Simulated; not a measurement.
# NaBaAg2Se4, PBE: a self-consistent calculation at fixed positions

Program: an electronic-structure code (development build), plane waves with its own PAW datasets. The cell is a known structure type with other elements put in, at an estimated volume. It was generated, and needn't be a real material.

## Input

Lengths are in Å, energies in eV and positions fractional. Keys for the starting density, mixing and convergence are left out.

```yaml
crystal:
  lattice:
    - [-3.508808, 3.610721, 4.102889]
    - [3.508808, -3.610721, 4.102889]
    - [3.508808, 3.610721, -4.102889]
  atoms:
    - { symbol: Na, position: [0.5, 0.5, 0.0] }
    - { symbol: Ba, position: [0.0, 0.0, 0.0] }
    - { symbol: Ag, position: [0.7092, 0.2092, 0.5] }
    - { symbol: Ag, position: [0.2908, 0.7908, 0.5] }
    - { symbol: Se, position: [0.85125, 0.85325, 0.384] }
    - { symbol: Se, position: [0.46925, 0.46725, 0.616] }
    - { symbol: Se, position: [0.14875, 0.53275, 0.002] }
    - { symbol: Se, position: [0.53075, 0.14675, 0.998] }
kpoints:
  mp_grid: { grid: [4, 4, 4], shift: [0.0, 0.0, 0.0] }
magnetization:
  spin_polarized: false
scf:
  occupations: { method: gaussian, width: 0.1108 }
  lower_state_search: "off"
hamiltonian:
  pseudopotentials: { kind: paw }
  xc: pbe
basis:
  ecutwfc: 420
```

## Result

- Free energy: -44496.0350 eV per cell, -5562.0044 eV per atom (its zero depends on the PAW datasets)
- Energy extrapolated to zero smearing: -44496.0108 eV per cell
- Valence electrons: 121
- k-points at the start of the run: 18
- Spin: not polarised

Electrons near each atom are the smooth valence density's integral over a sphere (radii in Å: Na 1.40, Ba 1.40, Ag 1.40, Se 1.40). The spheres may overlap, only waves up to 11 Å⁻¹ are summed, and the values aren't ionic charges.

| Atom | Electrons |
|---|---|
| Na 1 | 9.09 |
| Ba 2 | 7.33 |
| Ag 3 | 17.94 |
| Ag 4 | 17.94 |
| Se 5 | 14.97 |
| Se 6 | 14.97 |
| Se 7 | 14.97 |
| Se 8 | 14.97 |

Long-wave Fourier components of the smooth valence density, as its integral over the cell times exp(-iG·r), in electrons:

| h k l | d, Å | Re | Im |
|---|---|---|---|
| 0 1 -1 | 5.421 | -20.4 | 0.00 |
| 1 0 0 | 5.421 | -20.4 | 0.00 |
| 0 1 0 | 5.333 | -3.37 | 0.00 |
| 1 0 -1 | 5.333 | -3.37 | 0.00 |
| 0 0 1 | 5.033 | -10.9 | 0.00 |
| 1 -1 0 | 5.033 | -10.9 | 0.00 |
| 1 1 -1 | 4.103 | -35.5 | 0.00 |
| 1 -1 1 | 3.611 | 4.14 | 0.00 |
| 1 -1 -1 | 3.509 | 3.18 | 0.00 |
| 0 2 -1 | 3.180 | 30.9 | -35.6 |
| 1 1 0 | 3.180 | 30.9 | 35.6 |
| 1 1 -2 | 3.180 | 30.9 | 35.6 |
| 2 0 -1 | 3.180 | 30.9 | -35.6 |
| 1 0 1 | 2.990 | 9.09 | -23.2 |

This state isn't known to be the ground state.
